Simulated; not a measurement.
# Bi2Fe2Os6, a composed functional: a self-consistent calculation at fixed positions

Program: an electronic-structure code (development build), plane waves with its own PAW datasets. The cell is a known structure type with other elements put in, at an estimated volume. It was generated, and needn't be a real material.

## Input

Lengths are in Å, energies in eV and positions fractional. Keys for the starting density, mixing and convergence are left out.

```yaml
crystal:
  lattice:
    - [3.076088, 5.327936, 0.0]
    - [-3.076088, 5.327936, 0.0]
    - [0.0, -3.551958, 5.089374]
  atoms:
    - { symbol: Bi, position: [0.0, 0.0, 0.0] }
    - { symbol: Bi, position: [0.5, 0.5, 0.5] }
    - { symbol: Fe, position: [0.2212, 0.2212, 0.6636] }
    - { symbol: Fe, position: [0.7212, 0.7212, 0.1636] }
    - { symbol: Os, position: [0.3973, 0.5233, 0.8629] }
    - { symbol: Os, position: [0.9423, 0.3973, 0.8629] }
    - { symbol: Os, position: [0.5233, 0.9423, 0.8629] }
    - { symbol: Os, position: [0.4423, 0.0233, 0.3629] }
    - { symbol: Os, position: [0.0233, 0.8973, 0.3629] }
    - { symbol: Os, position: [0.8973, 0.4423, 0.3629] }
kpoints:
  mp_grid: { grid: [2, 2, 2], shift: [0, 0, 0] }
magnetization:
  spin_polarized: false
scf:
  occupations: { method: fermi_dirac, width: 0.0618 }
hamiltonian:
  pseudopotentials: { kind: paw }
  xc:
    exchange: pbe
    correlation: pbe
    exx: [{ coeff: 0.258, omega: 1.108 }, { coeff: 0.084 }]
basis:
  ecutwfc: 420
```

## Result

The hybrid ran on the mesh above. Its free energy and density were then corrected to a 4×4×4 mesh, by adding the change that a PBE run showed between the two meshes.

- Free energy: -102045.3747 eV per cell, -10204.5375 eV per atom (its zero depends on the PAW datasets)
- Valence electrons: 158
- k-points at the start of the run: 4
- Spin: not polarised

Electrons near each atom are the smooth valence density's integral over a sphere (radii in Å: Bi 1.40, Fe 1.40, Os 1.40). The spheres may overlap, only waves up to 11 Å⁻¹ are summed, and the values aren't ionic charges.

| Atom | Electrons |
|---|---|
| Bi 1 | 13.26 |
| Bi 2 | 13.26 |
| Fe 3 | 17.90 |
| Fe 4 | 17.90 |
| Os 5 | 15.09 |
| Os 6 | 15.09 |
| Os 7 | 15.09 |
| Os 8 | 15.09 |
| Os 9 | 15.09 |
| Os 10 | 15.09 |

Long-wave Fourier components of the smooth valence density, as its integral over the cell times exp(-iG·r), in electrons:

| h k l | d, Å | Re | Im |
|---|---|---|---|
| 0 1 -1 | 4.369 | -19.0 | 23.6 |
| 1 0 -1 | 4.369 | -19.0 | 23.6 |
| 1 1 0 | 4.369 | -19.0 | -23.6 |
| 0 1 1 | 3.103 | 24.8 | 2.04 |
| 1 0 1 | 3.103 | 24.8 | 2.04 |
| 1 1 -2 | 3.103 | 24.8 | -2.04 |
| 1 2 -1 | 3.076 | 18.3 | 0.00 |
| 1 -1 0 | 3.076 | 18.3 | 0.00 |
| 2 1 -1 | 3.076 | 18.3 | 0.00 |
| 1 2 -2 | 2.633 | 17.5 | 14.9 |
| 1 -1 1 | 2.633 | -17.5 | 14.9 |
| 1 -1 -1 | 2.633 | 17.5 | 14.9 |
| 2 1 -2 | 2.633 | -17.5 | -14.9 |
| 1 2 0 | 2.633 | -17.5 | 14.9 |

This state isn't known to be the ground state.
